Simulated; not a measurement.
# I2OC5H3, r2SCAN: a self-consistent calculation at fixed positions

Program: an electronic-structure code (development build), plane waves with its own PAW datasets. The cell is a known structure type with other elements put in, at an estimated volume. It was generated, and needn't be a real material.

## Input

Lengths are in Å, energies in eV and positions fractional. Keys for the starting density, mixing and convergence are left out.

```yaml
crystal:
  lattice:
    - [-3.419996, 0.0, 3.114383]
    - [3.419996, 0.0, 3.114383]
    - [0.0, 8.550618, 3.114383]
  atoms:
    - { symbol: I, position: [0.02609, 0.02609, 0.65822] }
    - { symbol: I, position: [0.68431, 0.68431, 0.34178] }
    - { symbol: O, position: [0.7865, 0.7865, 0.0] }
    - { symbol: C, position: [0.7396, 0.7396, 0.8684] }
    - { symbol: C, position: [0.608, 0.608, 0.1316] }
    - { symbol: C, position: [0.5213, 0.5213, 0.858] }
    - { symbol: C, position: [0.3793, 0.3793, 0.142] }
    - { symbol: H, position: [0.493913, 0.493913, 0.747531] }
    - { symbol: H, position: [0.241444, 0.241444, 0.252469] }
    - { symbol: C, position: [0.342, 0.342, 0.0] }
    - { symbol: H, position: [0.169305, 0.169305, 0.0] }
kpoints:
  mp_grid: { grid: [4, 4, 2], shift: [0.0, 0.0, 0.0] }
magnetization:
  spin_polarized: false
scf:
  occupations: { method: fermi_dirac }
  lower_state_search: "off"
hamiltonian:
  pseudopotentials: { kind: paw }
  xc: r2scan
basis:
  ecutwfc: 500
```

## Result

- Free energy: -16926.1675 eV per cell, -1538.7425 eV per atom (its zero depends on the PAW datasets)
- Energy extrapolated to zero smearing: -16926.1140 eV per cell
- Valence electrons: 63
- k-points at the start of the run: 14
- Spin: not polarised

Electrons near each atom are the smooth valence density's integral over a sphere (radii in Å: I 1.40, O 0.95, C 1.06, H 0.66). The spheres may overlap, only waves up to 11 Å⁻¹ are summed, and the values aren't ionic charges.

| Atom | Electrons |
|---|---|
| I 1 | 15.12 |
| I 2 | 15.12 |
| O 3 | 6.14 |
| C 4 | 4.69 |
| C 5 | 4.69 |
| C 6 | 4.71 |
| C 7 | 4.71 |
| H 8 | 0.88 |
| H 9 | 0.88 |
| C 10 | 4.75 |
| H 11 | 0.89 |

Long-wave Fourier components of the smooth valence density, as its integral over the cell times exp(-iG·r), in electrons:

| h k l | d, Å | Re | Im |
|---|---|---|---|
| 0 0 1 | 8.551 | 2.91 | 0.00 |
| 0 1 0 | 4.447 | -1.09 | 13.8 |
| 0 1 1 | 4.447 | -1.09 | 13.8 |
| 1 0 0 | 4.447 | -1.09 | 13.8 |
| 1 0 1 | 4.447 | -1.09 | 13.8 |
| 0 0 2 | 4.275 | -4.92 | 0.00 |
| 0 1 2 | 3.582 | -15.5 | -14.7 |
| 0 1 -1 | 3.582 | -15.5 | -14.7 |
| 1 0 2 | 3.582 | -15.5 | -14.7 |
| 1 0 -1 | 3.582 | -15.5 | -14.7 |
| 1 -1 0 | 3.420 | 41.6 | 0.00 |
| 1 -1 1 | 3.175 | 2.40 | 0.00 |
| 1 -1 -1 | 3.175 | 2.40 | 0.00 |
| 1 1 1 | 3.114 | -9.16 | 24.0 |

This state isn't known to be the ground state.
